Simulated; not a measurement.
# N2Se2Rb2, PBE: a self-consistent calculation at fixed positions

Program: an electronic-structure code (development build), plane waves with its own PAW datasets. The cell is a known structure type with other elements put in, at an estimated volume. It was generated, and needn't be a real material.

## Input

Lengths are in Å, energies in eV and positions fractional. Keys for the starting density, mixing and convergence are left out.

```yaml
crystal:
  lattice:
    - [4.443409, 0.0, 0.0]
    - [0.0, 4.443409, 0.0]
    - [0.0, 0.0, 7.28683]
  atoms:
    - { symbol: "N", position: [0.0, 0.0, 0.0] }
    - { symbol: "N", position: [0.5, 0.5, 0.0] }
    - { symbol: Se, position: [0.0, 0.5, 0.1798] }
    - { symbol: Se, position: [0.5, 0.0, 0.8202] }
    - { symbol: Rb, position: [0.0, 0.5, 0.6576] }
    - { symbol: Rb, position: [0.5, 0.0, 0.3424] }
kpoints:
  mp_grid: { grid: [4, 4, 3], shift: [0.0, 0.0, 0.5] }
magnetization:
  spin_polarized: false
scf:
  occupations: { method: fermi_dirac }
  lower_state_search: "off"
hamiltonian:
  pseudopotentials: { kind: paw }
  xc: pbe
basis:
  ecutwfc: 420
```

## Result

- Free energy: -18234.2536 eV per cell, -3039.0423 eV per atom (its zero depends on the PAW datasets)
- Energy extrapolated to zero smearing: -18234.1705 eV per cell
- Valence electrons: 60
- k-points at the start of the run: 12
- Spin: not polarised

Electrons near each atom are the smooth valence density's integral over a sphere (radii in Å: N 1.02, Se 1.40, Rb 1.40). The spheres may overlap, only waves up to 11 Å⁻¹ are summed, and the values aren't ionic charges.

| Atom | Electrons |
|---|---|
| N 1 | 4.25 |
| N 2 | 4.25 |
| Se 3 | 14.69 |
| Se 4 | 14.69 |
| Rb 5 | 7.48 |
| Rb 6 | 7.48 |

Long-wave Fourier components of the smooth valence density, as its integral over the cell times exp(-iG·r), in electrons:

| h k l | d, Å | Re | Im |
|---|---|---|---|
| 0 0 1 | 7.287 | 13.9 | 0.00 |
| 0 1 1 | 3.794 | 0.00 | 13.4 |
| 0 1 -1 | 3.794 | 0.00 | -13.4 |
| 1 0 1 | 3.794 | 0.00 | -13.4 |
| 1 0 -1 | 3.794 | 0.00 | 13.4 |
| 0 0 2 | 3.643 | -12.1 | 0.00 |
| 1 1 0 | 3.142 | -24.3 | 0.00 |
| 1 -1 0 | 3.142 | -24.3 | 0.00 |
| 1 1 1 | 2.885 | 1.81 | 0.00 |
| 1 1 -1 | 2.885 | 1.81 | 0.00 |
| 1 -1 1 | 2.885 | 1.81 | 0.00 |
| 1 -1 -1 | 2.885 | 1.81 | 0.00 |
| 0 1 2 | 2.817 | 0.00 | 22.9 |
| 0 1 -2 | 2.817 | 0.00 | -22.9 |

This state isn't known to be the ground state.
